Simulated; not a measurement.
# Br6NbHf, a composed functional: a self-consistent calculation at fixed positions

Program: an electronic-structure code (development build), plane waves with its own PAW datasets. The cell is a known structure type with other elements put in, at an estimated volume. It was generated, and needn't be a real material.

## Input

Lengths are in Å, energies in eV and positions fractional. Keys for the starting density, mixing and convergence are left out.

```yaml
crystal:
  lattice:
    - [0.0, 5.310817, 5.310817]
    - [5.310817, 0.0, 5.310817]
    - [5.310817, 5.310817, 0.0]
  atoms:
    - { symbol: Br, position: [0.24491, 0.24491, 0.75509] }
    - { symbol: Br, position: [0.75509, 0.75509, 0.24491] }
    - { symbol: Br, position: [0.75509, 0.24491, 0.24491] }
    - { symbol: Br, position: [0.24491, 0.75509, 0.75509] }
    - { symbol: Br, position: [0.24491, 0.75509, 0.24491] }
    - { symbol: Br, position: [0.75509, 0.24491, 0.75509] }
    - { symbol: Nb, position: [0.5, 0.5, 0.5] }
    - { symbol: Hf, position: [0.0, 0.0, 0.0] }
kpoints:
  mp_grid: { grid: [3, 3, 3], shift: [0.0, 0.0, 0.0] }
magnetization:
  spin_polarized: false
scf:
  occupations: { method: gaussian, width: 0.0139 }
  lower_state_search: "off"
hamiltonian:
  pseudopotentials: { kind: paw }
  xc: { exchange: { b88: 0.45, rpbe: 0.55 }, correlation: lyp }
basis:
  ecutwfc: 420
```

## Result

- Free energy: -37051.1917 eV per cell, -4631.3990 eV per atom (its zero depends on the PAW datasets)
- Energy extrapolated to zero smearing: -37051.1897 eV per cell
- Valence electrons: 81
- k-points at the start of the run: 4
- Spin: not polarised

Electrons near each atom are the smooth valence density's integral over a sphere (radii in Å: Br 1.40, Nb 1.40, Hf 1.40). The spheres may overlap, only waves up to 11 Å⁻¹ are summed, and the values aren't ionic charges.

| Atom | Electrons |
|---|---|
| Br 1 | 6.15 |
| Br 2 | 6.15 |
| Br 3 | 6.15 |
| Br 4 | 6.15 |
| Br 5 | 6.15 |
| Br 6 | 6.15 |
| Nb 7 | 11.07 |
| Hf 8 | 23.92 |

Long-wave Fourier components of the smooth valence density, as its integral over the cell times exp(-iG·r), in electrons:

| h k l | d, Å | Re | Im |
|---|---|---|---|
| 0 0 1 | 6.132 | 13.4 | 0.00 |
| 0 1 0 | 6.132 | 13.4 | 0.00 |
| 1 0 0 | 6.132 | 13.4 | 0.00 |
| 1 1 1 | 6.132 | 13.4 | 0.00 |
| 0 1 1 | 5.311 | 42.7 | 0.00 |
| 1 0 1 | 5.311 | 42.7 | 0.00 |
| 1 1 0 | 5.311 | 42.7 | 0.00 |
| 0 1 -1 | 3.755 | 19.8 | 0.00 |
| 1 0 -1 | 3.755 | 19.8 | 0.00 |
| 1 1 2 | 3.755 | 19.8 | 0.00 |
| 1 2 1 | 3.755 | 19.8 | 0.00 |
| 1 -1 0 | 3.755 | 19.8 | 0.00 |
| 2 1 1 | 3.755 | 19.8 | 0.00 |
| 0 1 2 | 3.203 | 10.6 | 0.00 |

This state isn't known to be the ground state.
